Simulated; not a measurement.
# Lu2P2O8, PBE: a self-consistent calculation at fixed positions

Program: an electronic-structure code (development build), plane waves with its own PAW datasets. The cell is strained, with displaced atoms. It was generated, and needn't be a real material.

## Input

Lengths are in Å, energies in eV and positions fractional. Keys for the starting density, mixing and convergence are left out.

```yaml
crystal:
  lattice:
    - [-3.347051, 3.251558, 2.957268]
    - [3.274619, -3.323646, 2.956875]
    - [3.468249, 3.444844, -3.039381]
  atoms:
    - { symbol: Lu, position: [0.869748, 0.121986, 0.770085] }
    - { symbol: Lu, position: [0.149089, 0.891223, 0.239254] }
    - { symbol: P, position: [0.623641, 0.376193, 0.243677] }
    - { symbol: P, position: [0.376174, 0.604914, 0.736992] }
    - { symbol: O, position: [0.651115, 0.230503, 0.451885] }
    - { symbol: O, position: [0.24219, 0.285382, 0.589275] }
    - { symbol: O, position: [0.265461, 0.219948, 0.081374] }
    - { symbol: O, position: [0.204667, 0.611979, 0.909941] }
    - { symbol: O, position: [0.383261, 0.777163, 0.576877] }
    - { symbol: O, position: [0.767217, 0.332578, 0.067475] }
    - { symbol: O, position: [0.713723, 0.778698, 0.936924] }
    - { symbol: O, position: [0.768359, 0.713005, 0.427256] }
kpoints:
  mp_grid: { grid: [4, 4, 4], shift: [0.0, 0.0, 0.5] }
magnetization:
  spin_polarized: false
scf:
  occupations: { method: fermi_dirac }
  lower_state_search: "off"
hamiltonian:
  pseudopotentials: { kind: paw }
  xc: pbe
basis:
  ecutwfc: 420
```

## Result

- Free energy: -35529.7363 eV per cell, -2960.8114 eV per atom (its zero depends on the PAW datasets)
- Energy extrapolated to zero smearing: -35529.7363 eV per cell
- Valence electrons: 108
- k-points at the start of the run: 32
- Spin: not polarised

Electrons near each atom are the smooth valence density's integral over a sphere (radii in Å: Lu 1.40, P 1.39, O 0.95). The spheres may overlap, only waves up to 11 Å⁻¹ are summed, and the values aren't ionic charges.

| Atom | Electrons |
|---|---|
| Lu 1 | 23.24 |
| Lu 2 | 23.04 |
| P 3 | 9.51 |
| P 4 | 10.68 |
| O 5 | 5.87 |
| O 6 | 6.07 |
| O 7 | 5.95 |
| O 8 | 5.94 |
| O 9 | 6.00 |
| O 10 | 5.99 |
| O 11 | 6.00 |
| O 12 | 5.94 |

Long-wave Fourier components of the smooth valence density, as its integral over the cell times exp(-iG·r), in electrons:

| h k l | d, Å | Re | Im |
|---|---|---|---|
| 0 0 1 | 4.835 | 3.70 | 1.46 |
| 1 -1 0 | 4.666 | 1.14 | 1.87 |
| 1 0 -1 | 4.497 | 27.5 | -0.67 |
| 0 1 -1 | 4.484 | -16.3 | 0.54 |
| 0 1 0 | 4.392 | 20.7 | -2.67 |
| 1 0 0 | 4.379 | 16.1 | -0.70 |
| 1 -1 -1 | 3.369 | 47.2 | 1.94 |
| 1 -1 1 | 3.346 | -47.0 | 1.82 |
| 1 1 -1 | 2.956 | 9.19 | 0.48 |
| 1 0 -2 | 2.749 | -6.11 | 1.68 |
| 0 1 -2 | 2.740 | -15.4 | 0.25 |
| 0 1 1 | 2.678 | 13.6 | -3.38 |
| 1 0 1 | 2.669 | -9.54 | 1.17 |
| 2 -1 -1 | 2.663 | 7.72 | -0.26 |

This state isn't known to be the ground state.
